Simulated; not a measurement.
# OH2, PBE: a self-consistent calculation at fixed positions

Program: an electronic-structure code (development build), plane waves with its own PAW datasets. The system is an isolated atom, molecule or cluster in a periodic box.

## Input

Lengths are in Å, energies in eV and positions fractional. Keys for the starting density, mixing and convergence are left out.

```yaml
crystal:
  lattice:
    - [9.463048, 0.0, 0.0]
    - [0.0, 9.028434, 0.0]
    - [0.0, 0.0, 9.79099]
  atoms:
    - { symbol: O, position: [0.475888707, 0.47591533, 0.477971808] }
    - { symbol: H, position: [0.545942244, 0.509218012, 0.438849422] }
    - { symbol: H, position: [0.454057756, 0.52408467, 0.561150578] }
kpoints:
  mp_grid: { grid: [1, 1, 1], shift: [0.0, 0.0, 0.0] }
magnetization:
  spin_polarized: false
scf:
  occupations: { method: fermi_dirac }
  lower_state_search: "off"
hamiltonian:
  pseudopotentials: { kind: paw }
  xc: pbe
basis:
  ecutwfc: 420
```

## Result

- Free energy: -598.4471 eV per cell, -199.4824 eV per atom (its zero depends on the PAW datasets)
- Energy extrapolated to zero smearing: -598.4471 eV per cell
- Valence electrons: 8
- k-points at the start of the run: 1
- Spin: not polarised

Electrons near each atom are the smooth valence density's integral over a sphere (radii in Å: O 0.95, H 0.66). The spheres may overlap, only waves up to 11 Å⁻¹ are summed, and the values aren't ionic charges.

| Atom | Electrons |
|---|---|
| O 1 | 6.13 |
| H 2 | 1.52 |
| H 3 | 1.10 |

Long-wave Fourier components of the smooth valence density, as its integral over the cell times exp(-iG·r), in electrons:

| h k l | d, Å | Re | Im |
|---|---|---|---|
| 0 0 1 | 9.791 | -7.57 | -0.89 |
| 1 0 0 | 9.463 | -7.56 | -0.97 |
| 0 1 0 | 9.028 | -7.56 | -0.83 |
| 1 0 1 | 6.804 | 7.12 | 1.76 |
| 1 0 -1 | 6.804 | 7.21 | 0.09 |
| 0 1 1 | 6.637 | 7.03 | 1.65 |
| 0 1 -1 | 6.637 | 7.29 | -0.04 |
| 1 1 0 | 6.532 | 7.05 | 1.72 |
| 1 -1 0 | 6.532 | 7.27 | 0.12 |
| 1 1 1 | 5.434 | -6.51 | -2.41 |
| 1 1 -1 | 5.434 | -6.84 | -0.88 |
| 1 -1 1 | 5.434 | -6.98 | -0.93 |
| 1 -1 -1 | 5.434 | -6.80 | 0.72 |
| 0 0 2 | 4.896 | 6.43 | 1.58 |

This state isn't known to be the ground state.
